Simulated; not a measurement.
# Cu3Ce3Tb3, a composed functional: a self-consistent calculation at fixed positions

Program: an electronic-structure code (development build), plane waves with its own PAW datasets. The cell is a known structure type with other elements put in, at an estimated volume. It was generated, and needn't be a real material.

## Input

Lengths are in Å, energies in eV and positions fractional. Keys for the starting density, mixing and convergence are left out.

```yaml
crystal:
  lattice:
    - [7.970918, 0.0, 0.0]
    - [-3.985459, 6.903023, 0.0]
    - [0.0, 0.0, 4.368792]
  atoms:
    - { symbol: Cu, position: [0.0, 0.0, 0.0] }
    - { symbol: Ce, position: [0.41444, 0.0, 0.0] }
    - { symbol: Ce, position: [0.58556, 0.58556, 0.0] }
    - { symbol: Ce, position: [0.0, 0.41444, 0.0] }
    - { symbol: Tb, position: [0.7612, 0.0, 0.5] }
    - { symbol: Tb, position: [0.2388, 0.2388, 0.5] }
    - { symbol: Tb, position: [0.0, 0.7612, 0.5] }
    - { symbol: Cu, position: [0.6667, 0.3333, 0.5] }
    - { symbol: Cu, position: [0.3333, 0.6667, 0.5] }
kpoints:
  mp_grid: { grid: [3, 3, 4], shift: [0.0, 0.0, 0.5] }
magnetization:
  spin_polarized: false
scf:
  occupations: { method: fermi_dirac, width: 0.032 }
  lower_state_search: "off"
hamiltonian:
  pseudopotentials: { kind: paw }
  xc:
    exchange: { pbe: { weight: 1.0, kappa: 0.918, mu: 0.2321 } }
    correlation: lda
basis:
  ecutwfc: 420
```

## Result

- Free energy: -70058.0512 eV per cell, -7784.2279 eV per atom (its zero depends on the PAW datasets)
- Energy extrapolated to zero smearing: -70057.9336 eV per cell
- Valence electrons: 150
- k-points at the start of the run: 8
- Spin: not polarised

Electrons near each atom are the smooth valence density's integral over a sphere (radii in Å: Cu 1.40, Ce 1.40, Tb 1.40). The spheres may overlap, only waves up to 11 Å⁻¹ are summed, and the values aren't ionic charges.

| Atom | Electrons |
|---|---|
| Cu 1 | 18.58 |
| Ce 2 | 9.37 |
| Ce 3 | 9.37 |
| Ce 4 | 9.37 |
| Tb 5 | 17.01 |
| Tb 6 | 17.01 |
| Tb 7 | 17.01 |
| Cu 8 | 18.38 |
| Cu 9 | 18.38 |

Long-wave Fourier components of the smooth valence density, as its integral over the cell times exp(-iG·r), in electrons:

| h k l | d, Å | Re | Im |
|---|---|---|---|
| 1 0 0 | 6.903 | 12.3 | 0.00 |
| 0 1 0 | 6.903 | 12.3 | 0.00 |
| 1 -1 0 | 6.903 | 12.3 | 0.00 |
| 0 0 1 | 4.369 | -38.5 | 0.00 |
| 1 1 0 | 3.986 | 28.6 | 13.1 |
| 1 -2 0 | 3.986 | 28.6 | 13.1 |
| 2 -1 0 | 3.986 | 28.6 | -13.1 |
| 0 1 1 | 3.692 | 12.0 | 0.00 |
| 0 1 -1 | 3.692 | 12.0 | 0.00 |
| 1 0 1 | 3.692 | 12.0 | 0.00 |
| 1 0 -1 | 3.692 | 12.0 | 0.00 |
| 1 -1 1 | 3.692 | 12.1 | 0.00 |
| 1 -1 -1 | 3.692 | 12.1 | 0.00 |
| 2 0 0 | 3.451 | -1.58 | 0.00 |

A later search on this cell and these settings reached a state 38 meV per atom lower, so the state above isn't the ground state.
